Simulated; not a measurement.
# La2Au2Ge2, a composed functional: a self-consistent calculation at fixed positions

Program: an electronic-structure code (development build), plane waves with its own PAW datasets. The cell is a known structure type with other elements put in, then strained and with its atoms displaced. It was generated, and needn't be a real material.

## Input

Lengths are in Å, energies in eV and positions fractional. Keys for the starting density, mixing and convergence are left out.

```yaml
crystal:
  lattice:
    - [4.739471, 0.029314, 0.061667]
    - [-2.344349, 3.881456, 0.036325]
    - [0.101344, 0.127442, 7.880741]
  atoms:
    - { symbol: La, position: [0.986113, 0.983608, 0.967447] }
    - { symbol: La, position: [0.998479, 0.002101, 0.462316] }
    - { symbol: Au, position: [0.332299, 0.666503, 0.245014] }
    - { symbol: Au, position: [0.662143, 0.328271, 0.754272] }
    - { symbol: Ge, position: [0.334157, 0.672736, 0.670931] }
    - { symbol: Ge, position: [0.679895, 0.334572, 0.170229] }
kpoints:
  mp_grid: { grid: [5, 5, 3], shift: [0.5, 0.5, 0.0] }
magnetization:
  spin_polarized: false
scf:
  occupations: { method: gaussian, width: 0.0195 }
  lower_state_search: "off"
hamiltonian:
  pseudopotentials: { kind: paw }
  xc: { exchange: { b88: 0.53, pbe: 0.47 }, correlation: pbe }
basis:
  ecutwfc: 420
```

## Result

- Free energy: -47474.2193 eV per cell, -7912.3699 eV per atom (its zero depends on the PAW datasets)
- Energy extrapolated to zero smearing: -47474.2193 eV per cell
- Valence electrons: 88
- k-points at the start of the run: 38
- Spin: not polarised

Electrons near each atom are the smooth valence density's integral over a sphere (radii in Å: La 1.40, Au 1.40, Ge 1.40). The spheres may overlap, only waves up to 11 Å⁻¹ are summed, and the values aren't ionic charges.

| Atom | Electrons |
|---|---|
| La 1 | 8.20 |
| La 2 | 8.20 |
| Au 3 | 17.90 |
| Au 4 | 17.88 |
| Ge 5 | 12.91 |
| Ge 6 | 12.96 |

Long-wave Fourier components of the smooth valence density, as the integral over the cell of the density times exp(-iG·r), in electrons:

| h k l | d, Å | Re | Im |
|---|---|---|---|
| 0 0 1 | 7.875 | 1.15 | -0.25 |
| 1 0 0 | 4.070 | -13.2 | 0.81 |
| 1 -1 0 | 4.026 | -14.8 | 0.29 |
| 0 0 2 | 3.938 | -29.8 | -13.8 |
| 0 1 0 | 3.894 | -13.1 | 0.55 |
| 1 0 1 | 3.675 | -6.85 | 8.21 |
| 1 -1 1 | 3.592 | 7.07 | -8.57 |
| 1 -1 -1 | 3.578 | -8.16 | -8.91 |
| 1 0 -1 | 3.559 | 6.66 | 10.7 |
| 0 1 1 | 3.538 | 6.34 | -7.68 |
| 0 1 -1 | 3.446 | -7.33 | -8.73 |
| 1 0 2 | 2.887 | 22.1 | 11.0 |
| 1 -1 2 | 2.822 | 24.2 | 11.5 |
| 0 1 2 | 2.816 | 23.1 | 11.1 |

This state isn't known to be the ground state.
